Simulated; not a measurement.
# NiGeTi, PBE: a self-consistent calculation at fixed positions

Program: an electronic-structure code (development build), plane waves with its own PAW datasets. The cell is a known structure type with other elements put in, then strained and with its atoms displaced. It was generated, and needn't be a real material.

## Input

Lengths are in Å, energies in eV and positions fractional. Keys for the starting density, mixing and convergence are left out.

```yaml
crystal:
  lattice:
    - [-0.020446, 2.78424, 2.803824]
    - [2.755393, -0.007429, 2.790808]
    - [2.782072, 2.797902, -0.034108]
  atoms:
    - { symbol: Ni, position: [0.510694, 0.558991, 0.476711] }
    - { symbol: Ge, position: [0.272258, 0.202698, 0.251655] }
    - { symbol: Ti, position: [0.940034, 0.029227, 0.002243] }
kpoints:
  mp_grid: { grid: [6, 6, 6], shift: [0.5, 0.5, 0.5] }
magnetization:
  spin_polarized: false
scf:
  occupations: { method: fermi_dirac }
  lower_state_search: "off"
hamiltonian:
  pseudopotentials: { kind: paw }
  xc: pbe
basis:
  ecutwfc: 420
```

## Result

- Free energy: -12633.9286 eV per cell, -4211.3095 eV per atom (its zero depends on the PAW datasets)
- Energy extrapolated to zero smearing: -12633.9040 eV per cell
- Valence electrons: 44
- k-points at the start of the run: 108
- Spin: not polarised

Electrons near each atom are the smooth valence density's integral over a sphere (radii in Å: Ni 1.38, Ge 1.40, Ti 1.40). The spheres may overlap, only waves up to 11 Å⁻¹ are summed, and the values aren't ionic charges.

| Atom | Electrons |
|---|---|
| Ni 1 | 18.05 |
| Ge 2 | 13.90 |
| Ti 3 | 11.29 |

Long-wave Fourier components of the smooth valence density, as the integral over the cell of the density times exp(-iG·r), in electrons:

| h k l | d, Å | Re | Im |
|---|---|---|---|
| 0 0 1 | 3.257 | -6.35 | -12.4 |
| 1 0 0 | 3.236 | -8.37 | -6.17 |
| 0 1 0 | 3.216 | -2.57 | -5.91 |
| 1 1 1 | 3.205 | -7.38 | 15.4 |
| 1 1 0 | 2.814 | 9.45 | -5.75 |
| 1 0 1 | 2.795 | 10.3 | 4.91 |
| 0 1 1 | 2.779 | 10.5 | -6.94 |
| 1 0 -1 | 1.994 | 21.8 | -1.35 |
| 0 1 -1 | 1.990 | 20.7 | -3.78 |
| 2 1 1 | 1.976 | 20.9 | -1.12 |
| 1 1 2 | 1.973 | 22.0 | 0.27 |
| 1 -1 0 | 1.968 | 20.3 | 2.55 |
| 1 2 1 | 1.961 | 19.3 | -3.27 |
| 1 1 -1 | 1.706 | -2.67 | -0.45 |

This state isn't known to be the ground state. Spin polarisation was switched off, and a magnetic state may lie much lower.
